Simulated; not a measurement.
# OAlH3, r2SCAN: a self-consistent calculation at fixed positions

Program: an electronic-structure code (development build), plane waves with its own PAW datasets. The system is an isolated atom, molecule or cluster in a periodic box.

## Input

Lengths are in Å, energies in eV and positions fractional. Keys for the starting density, mixing and convergence are left out.

```yaml
crystal:
  lattice:
    - [13.01411, 0.0, 0.0]
    - [0.0, 13.481738, 0.0]
    - [0.0, 0.0, 12.583944]
  atoms:
    - { symbol: O, position: [0.481934902, 0.391688802, 0.57668015] }
    - { symbol: Al, position: [0.520145064, 0.513211944, 0.50344331] }
    - { symbol: H, position: [0.405763132, 0.393100495, 0.580366382] }
    - { symbol: H, position: [0.594236868, 0.506763206, 0.419633618] }
    - { symbol: H, position: [0.473940628, 0.608311198, 0.537177088] }
kpoints:
  mp_grid: { grid: [1, 1, 1], shift: [0.0, 0.0, 0.0] }
magnetization:
  spin_polarized: false
scf:
  occupations: { method: fermi_dirac }
  lower_state_search: "off"
hamiltonian:
  pseudopotentials: { kind: paw }
  xc: r2scan
basis:
  ecutwfc: 500
```

## Result

- Free energy: -1155.7229 eV per cell, -231.1446 eV per atom (its zero depends on the PAW datasets)
- Energy extrapolated to zero smearing: -1155.7229 eV per cell
- Valence electrons: 12
- k-points at the start of the run: 1
- Spin: not polarised

Electrons near each atom are the smooth valence density's integral over a sphere (radii in Å: O 0.95, Al 1.40, H 0.66). The spheres may overlap, only waves up to 11 Å⁻¹ are summed, and the values aren't ionic charges.

| Atom | Electrons |
|---|---|
| O 1 | 5.78 |
| Al 2 | 2.55 |
| H 3 | 0.99 |
| H 4 | 0.76 |
| H 5 | 0.74 |

Long-wave Fourier components of the smooth valence density, as its integral over the cell times exp(-iG·r), in electrons:

| h k l | d, Å | Re | Im |
|---|---|---|---|
| 0 1 0 | 13.482 | -9.75 | -3.55 |
| 1 0 0 | 13.014 | -11.2 | -0.41 |
| 0 0 1 | 12.584 | -10.6 | 3.08 |
| 1 1 0 | 9.363 | 8.48 | 3.55 |
| 1 -1 0 | 9.363 | 9.70 | -3.28 |
| 0 1 1 | 9.199 | 10.5 | 0.77 |
| 0 1 -1 | 9.199 | 6.69 | 5.23 |
| 1 0 1 | 9.046 | 10.8 | -2.68 |
| 1 0 -1 | 9.046 | 9.00 | 3.41 |
| 1 1 1 | 7.512 | -10.1 | -1.05 |
| 1 1 -1 | 7.512 | -4.91 | -4.97 |
| 1 -1 1 | 7.512 | -7.49 | 5.26 |
| 1 -1 -1 | 7.512 | -9.59 | 0.27 |
| 0 2 0 | 6.741 | 4.33 | 5.16 |

This state isn't known to be the ground state.
